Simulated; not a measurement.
# Sc3Ag3Sn3, a composed functional: a self-consistent calculation at fixed positions

Program: an electronic-structure code (development build), plane waves with its own PAW datasets. The cell is a slab in vacuum. It was generated, and needn't be a real material.

## Input

Lengths are in Å, energies in eV and positions fractional. Keys for the starting density, mixing and convergence are left out.

```yaml
crystal:
  lattice:
    - [7.40285, 0.0, 0.0]
    - [0.093139, -4.465922, 0.0]
    - [0.0, 0.0, 16.282409]
  atoms:
    - { symbol: Sc, position: [0.82372, 0.505709, 0.228181] }
    - { symbol: Sc, position: [0.487496, 0.514037, 0.060504] }
    - { symbol: Sc, position: [0.337611, 0.479522, 0.267863] }
    - { symbol: Ag, position: [0.631622, 0.010676, 0.340733] }
    - { symbol: Ag, position: [0.810279, 0.962246, 0.038191] }
    - { symbol: Ag, position: [0.177342, 0.985153, 0.13439] }
    - { symbol: Sn, position: [0.064991, 0.045665, 0.308274] }
    - { symbol: Sn, position: [0.55185, 0.010115, 0.17511] }
    - { symbol: Sn, position: [0.034251, 0.523615, 0.046132] }
kpoints:
  mp_grid: { grid: [3, 4, 1], shift: [0.0, 0.5, 0.0] }
magnetization:
  spin_polarized: false
scf:
  occupations: { method: cold, width: 0.0383 }
  lower_state_search: "off"
hamiltonian:
  pseudopotentials: { kind: paw }
  xc: { exchange: rpw86, correlation: lda }
basis:
  ecutwfc: 420
```

## Result

- Free energy: -47994.9490 eV per cell, -5332.7721 eV per atom (its zero depends on the PAW datasets)
- Energy extrapolated to zero smearing: -47994.9470 eV per cell
- Valence electrons: 132
- k-points at the start of the run: 6
- Spin: not polarised

Electrons near each atom are the smooth valence density's integral over a sphere (radii in Å: Sc 1.40, Ag 1.40, Sn 1.40). The spheres may overlap, only waves up to 11 Å⁻¹ are summed, and the values aren't ionic charges.

| Atom | Electrons |
|---|---|
| Sc 1 | 9.39 |
| Sc 2 | 9.37 |
| Sc 3 | 9.39 |
| Ag 4 | 17.98 |
| Ag 5 | 18.08 |
| Ag 6 | 18.10 |
| Sn 7 | 12.28 |
| Sn 8 | 12.46 |
| Sn 9 | 12.29 |

Long-wave Fourier components of the smooth valence density, as its integral over the cell times exp(-iG·r), in electrons:

| h k l | d, Å | Re | Im |
|---|---|---|---|
| 0 0 1 | 16.282 | 45.1 | -88.3 |
| 0 0 2 | 8.141 | -12.2 | -25.9 |
| 1 0 0 | 7.401 | 4.03 | 9.53 |
| 1 0 1 | 6.738 | 13.4 | 4.17 |
| 1 0 -1 | 6.738 | 11.0 | -2.47 |
| 1 0 2 | 5.476 | 0.96 | 2.49 |
| 1 0 -2 | 5.476 | 22.4 | 15.1 |
| 0 0 3 | 5.428 | 24.5 | -16.0 |
| 0 1 0 | 4.466 | 32.4 | 1.90 |
| 1 0 3 | 4.377 | 9.57 | 15.1 |
| 1 0 -3 | 4.377 | 5.43 | 24.0 |
| 0 1 1 | 4.307 | -2.28 | -16.8 |
| 0 1 -1 | 4.307 | 2.45 | 33.0 |
| 0 0 4 | 4.071 | 0.20 | -37.1 |

This state isn't known to be the ground state.
